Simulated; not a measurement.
# LiCd, r2SCAN: a self-consistent calculation at fixed positions

Program: an electronic-structure code (development build), plane waves with its own PAW datasets. The cell is a known structure type with other elements put in, at an estimated volume. It was generated, and needn't be a real material.

## Input

Lengths are in Å, energies in eV and positions fractional. Keys for the starting density, mixing and convergence are left out.

```yaml
crystal:
  lattice:
    - [3.219315, 0.0, 0.0]
    - [0.0, 3.219315, 0.0]
    - [0.0, 0.0, 3.219315]
  atoms:
    - { symbol: Li, position: [0.0, 0.0, 0.0] }
    - { symbol: Cd, position: [0.5, 0.5, 0.5] }
kpoints:
  mp_grid: { grid: [6, 6, 6], shift: [0.0, 0.0, 0.0] }
magnetization:
  spin_polarized: false
scf:
  occupations: { method: fermi_dirac }
  lower_state_search: "off"
hamiltonian:
  pseudopotentials: { kind: paw }
  xc: r2scan
basis:
  ecutwfc: 500
```

## Result

- Free energy: -8473.7105 eV per cell, -4236.8553 eV per atom (its zero depends on the PAW datasets)
- Energy extrapolated to zero smearing: -8473.6914 eV per cell
- Valence electrons: 23
- k-points at the start of the run: 20
- Spin: not polarised

Electrons near each atom are the smooth valence density's integral over a sphere (radii in Å: Li 1.40, Cd 1.40). The spheres may overlap, only waves up to 11 Å⁻¹ are summed, and the values aren't ionic charges.

| Atom | Electrons |
|---|---|
| Li 1 | 2.86 |
| Cd 2 | 18.80 |

Long-wave Fourier components of the smooth valence density, as the integral over the cell of the density times exp(-iG·r), in electrons:

| h k l | d, Å | Re | Im |
|---|---|---|---|
| 0 0 1 | 3.219 | -12.1 | 0.00 |
| 0 1 0 | 3.219 | -12.1 | 0.00 |
| 1 0 0 | 3.219 | -12.1 | 0.00 |
| 0 1 1 | 2.276 | 12.2 | 0.00 |
| 0 1 -1 | 2.276 | 12.2 | 0.00 |
| 1 0 1 | 2.276 | 12.2 | 0.00 |
| 1 0 -1 | 2.276 | 12.2 | 0.00 |
| 1 1 0 | 2.276 | 12.2 | 0.00 |
| 1 -1 0 | 2.276 | 12.2 | 0.00 |
| 1 1 1 | 1.859 | -6.94 | 0.00 |
| 1 1 -1 | 1.859 | -6.94 | 0.00 |
| 1 -1 1 | 1.859 | -6.94 | 0.00 |
| 1 -1 -1 | 1.859 | -6.94 | 0.00 |
| 0 0 2 | 1.610 | 8.01 | 0.00 |

This state isn't known to be the ground state.
